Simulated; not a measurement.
# I2ZnSnTe4, r2SCAN: a self-consistent calculation at fixed positions

Program: an electronic-structure code (development build), plane waves with its own PAW datasets. The cell is a known structure type with other elements put in, at an estimated volume. It was generated, and needn't be a real material.

## Input

Lengths are in Å, energies in eV and positions fractional. Keys for the starting density, mixing and convergence are left out.

```yaml
crystal:
  lattice:
    - [-4.33284, 4.33284, 3.711637]
    - [4.33284, -4.33284, 3.711637]
    - [4.33284, 4.33284, -3.711637]
  atoms:
    - { symbol: I, position: [0.5, 0.0, 0.5] }
    - { symbol: I, position: [0.0, 0.5, 0.5] }
    - { symbol: Zn, position: [0.5, 0.5, 0.0] }
    - { symbol: Sn, position: [0.0, 0.0, 0.0] }
    - { symbol: Te, position: [0.42166, 0.42166, 0.36418] }
    - { symbol: Te, position: [0.57834, 0.94252, 0.0] }
    - { symbol: Te, position: [0.05748, 0.05748, 0.63582] }
    - { symbol: Te, position: [0.94252, 0.57834, 0.0] }
kpoints:
  mp_grid: { grid: [3, 3, 3], shift: [0.5, 0.5, 0.5] }
magnetization:
  spin_polarized: false
scf:
  occupations: { method: fermi_dirac }
  lower_state_search: "off"
hamiltonian:
  pseudopotentials: { kind: paw }
  xc: r2scan
basis:
  ecutwfc: 500
```

## Result

- Free energy: -52398.8474 eV per cell, -6549.8559 eV per atom (its zero depends on the PAW datasets)
- Energy extrapolated to zero smearing: -52398.7473 eV per cell
- Valence electrons: 124
- k-points at the start of the run: 6
- Spin: not polarised

Electrons near each atom are the smooth valence density's integral over a sphere (radii in Å: I 1.40, Zn 1.40, Sn 1.40, Te 1.40). The spheres may overlap, only waves up to 11 Å⁻¹ are summed, and the values aren't ionic charges.

| Atom | Electrons |
|---|---|
| I 1 | 14.94 |
| I 2 | 14.94 |
| Zn 3 | 10.84 |
| Sn 4 | 12.15 |
| Te 5 | 13.95 |
| Te 6 | 13.95 |
| Te 7 | 13.95 |
| Te 8 | 13.95 |

Long-wave Fourier components of the smooth valence density, as its integral over the cell times exp(-iG·r), in electrons:

| h k l | d, Å | Re | Im |
|---|---|---|---|
| 0 0 1 | 6.128 | 2.56 | 0.00 |
| 1 -1 0 | 6.128 | 2.56 | 0.00 |
| 0 1 0 | 5.638 | 2.39 | 0.00 |
| 0 1 -1 | 5.638 | 2.39 | 0.00 |
| 1 0 0 | 5.638 | 2.39 | 0.00 |
| 1 0 -1 | 5.638 | 2.39 | 0.00 |
| 1 -1 1 | 4.333 | 14.5 | 0.00 |
| 1 -1 -1 | 4.333 | 14.5 | 0.00 |
| 1 1 -1 | 3.712 | -1.22 | 0.00 |
| 0 1 1 | 3.435 | -0.70 | 28.6 |
| 0 1 -2 | 3.435 | -0.70 | 28.6 |
| 1 0 -2 | 3.435 | -0.70 | 28.6 |
| 1 -2 0 | 3.435 | -0.70 | 28.6 |
| 1 -2 1 | 3.435 | -0.70 | 28.6 |

This state isn't known to be the ground state.
